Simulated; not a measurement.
# Ge4Ce4Se2, PBE +U: a self-consistent calculation at fixed positions

Program: an electronic-structure code (development build), plane waves with its own PAW datasets. The cell is a known structure type with other elements put in, at an estimated volume. It was generated, and needn't be a real material.

## Input

Lengths are in Å, energies in eV and positions fractional. Keys for the starting density, mixing and convergence are left out.

```yaml
crystal:
  lattice:
    - [7.72833369, 0.0, 0.0]
    - [0.0, 7.72833369, 0.0]
    - [0.0, 0.0, 4.55504276]
  atoms:
    - { symbol: Ge, position: [0.38016, 0.88016, 0.0] }
    - { symbol: Ge, position: [0.11984, 0.38016, 0.0] }
    - { symbol: Ge, position: [0.61984, 0.11984, 0.0] }
    - { symbol: Ge, position: [0.88016, 0.61984, 0.0] }
    - { symbol: Ce, position: [0.17852, 0.67852, 0.5], spin: 1.0 }
    - { symbol: Ce, position: [0.32148, 0.17852, 0.5], spin: -1.0 }
    - { symbol: Ce, position: [0.82148, 0.32148, 0.5], spin: 1.0 }
    - { symbol: Ce, position: [0.67852, 0.82148, 0.5], spin: -1.0 }
    - { symbol: Se, position: [0.0, 0.0, 0.0] }
    - { symbol: Se, position: [0.5, 0.5, 0.0] }
kpoints:
  mp_grid: { grid: [3, 3, 4], shift: [0.5, 0.5, 0.5] }
magnetization:
  spin_polarized: true
scf:
  occupations: { method: fermi_dirac, width: 0.0153 }
hamiltonian:
  pseudopotentials: { kind: paw }
  xc: pbe
  hubbard:
    projectors: all-electron-ortho-atomic
    sites: [{ species: Ce, l: f, u_eff: 4.73 }]
basis:
  ecutwfc: 420
```

## Result

- Free energy: -54425.2553 eV per cell, -5442.5255 eV per atom (its zero depends on the PAW datasets)
- Energy extrapolated to zero smearing: -54425.2553 eV per cell
- Valence electrons: 136
- k-points at the start of the run: 18 (the crystal's symmetry wasn't imposed)
- Spin: collinear
- Total spin moment of the cell: about 0.0 μB

Electrons near each atom are the smooth valence density's integral over a sphere (radii in Å: Ge 1.40, Ce 1.40, Se 1.40). The spheres may overlap, only waves up to 11 Å⁻¹ are summed, and the values aren't ionic charges. The spin moments are the program's own, from other spheres that don't overlap.

| Atom | Electrons | Spin moment, μB |
|---|---|---|
| Ge 1 | 12.89 | 0.00 |
| Ge 2 | 12.89 | 0.00 |
| Ge 3 | 12.89 | 0.00 |
| Ge 4 | 12.89 | 0.00 |
| Ce 5 | 9.26 | 1.01 |
| Ce 6 | 9.26 | -1.01 |
| Ce 7 | 9.26 | 1.01 |
| Ce 8 | 9.26 | -1.01 |
| Se 9 | 14.87 | 0.00 |
| Se 10 | 14.87 | 0.00 |

Long-wave Fourier components of the smooth valence density, as its integral over the cell times exp(-iG·r), in electrons:

| h k l | d, Å | Re | Im |
|---|---|---|---|
| 1 1 0 | 5.465 | -4.79 | 0.00 |
| 1 -1 0 | 5.465 | -4.79 | 0.00 |
| 0 0 1 | 4.555 | 43.4 | 0.00 |
| 0 2 0 | 3.864 | 11.7 | 0.00 |
| 2 0 0 | 3.864 | 11.7 | 0.00 |
| 1 1 1 | 3.499 | 5.93 | 0.00 |
| 1 1 -1 | 3.499 | 5.93 | 0.00 |
| 1 -1 1 | 3.499 | 5.93 | 0.00 |
| 1 -1 -1 | 3.499 | 5.93 | 0.00 |
| 1 2 0 | 3.456 | 12.9 | 0.00 |
| 1 -2 0 | 3.456 | -12.8 | 0.00 |
| 2 1 0 | 3.456 | -12.8 | 0.00 |
| 2 -1 0 | 3.456 | 12.9 | 0.00 |
| 0 2 1 | 2.947 | 34.9 | 0.00 |

This state isn't known to be the ground state. An open f shell has many self-consistent states, and a run often ends in a higher one.
